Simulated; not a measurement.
# As4Ag2, r2SCAN: a self-consistent calculation at fixed positions

Program: an electronic-structure code (development build), plane waves with its own PAW datasets. The cell is a known structure type with other elements put in, at an estimated volume. It was generated, and needn't be a real material.

## Input

Lengths are in Å, energies in eV and positions fractional. Keys for the starting density, mixing and convergence are left out.

```yaml
crystal:
  lattice:
    - [0.0, 0.0, 5.373958]
    - [3.490222, -3.490222, 2.686979]
    - [3.490222, 3.490222, -2.686979]
  atoms:
    - { symbol: As, position: [0.6585, 0.5, 0.817] }
    - { symbol: As, position: [0.1585, 0.183, 0.5] }
    - { symbol: As, position: [0.3415, 0.5, 0.183] }
    - { symbol: As, position: [0.8415, 0.817, 0.5] }
    - { symbol: Ag, position: [0.25, 0.0, 0.0] }
    - { symbol: Ag, position: [0.75, 0.0, 0.0] }
kpoints:
  mp_grid: { grid: [4, 4, 4], shift: [0.0, 0.0, 0.0] }
magnetization:
  spin_polarized: false
scf:
  occupations: { method: gaussian, width: 0.0184 }
  lower_state_search: "off"
hamiltonian:
  pseudopotentials: { kind: paw }
  xc: r2scan
basis:
  ecutwfc: 500
```

## Result

- Free energy: -34662.5615 eV per cell, -5777.0936 eV per atom (its zero depends on the PAW datasets)
- Energy extrapolated to zero smearing: -34662.5610 eV per cell
- Valence electrons: 98
- k-points at the start of the run: 13
- Spin: not polarised

Electrons near each atom are the smooth valence density's integral over a sphere (radii in Å: As 1.40, Ag 1.40). The spheres may overlap, only waves up to 11 Å⁻¹ are summed, and the values aren't ionic charges.

| Atom | Electrons |
|---|---|
| As 1 | 13.64 |
| As 2 | 13.64 |
| As 3 | 13.64 |
| As 4 | 13.64 |
| Ag 5 | 18.05 |
| Ag 6 | 18.05 |

Long-wave Fourier components of the smooth valence density, as its integral over the cell times exp(-iG·r), in electrons:

| h k l | d, Å | Re | Im |
|---|---|---|---|
| 0 0 1 | 4.936 | 17.3 | 0.00 |
| 0 1 0 | 4.936 | 17.3 | 0.00 |
| 0 1 1 | 3.490 | 10.0 | 0.00 |
| 0 1 -1 | 3.490 | 10.0 | 0.00 |
| 1 0 1 | 2.699 | -28.4 | 0.00 |
| 1 0 -2 | 2.699 | 28.4 | 0.00 |
| 1 1 1 | 2.699 | 28.4 | 0.00 |
| 1 1 -2 | 2.699 | -28.4 | 0.00 |
| 1 2 0 | 2.699 | -28.4 | 0.00 |
| 1 2 -1 | 2.699 | 28.4 | 0.00 |
| 1 -1 0 | 2.699 | 28.4 | 0.00 |
| 1 -1 -1 | 2.699 | -28.4 | 0.00 |
| 2 1 -1 | 2.687 | 13.8 | 0.00 |
| 0 0 2 | 2.468 | 27.2 | 0.00 |

This state isn't known to be the ground state.
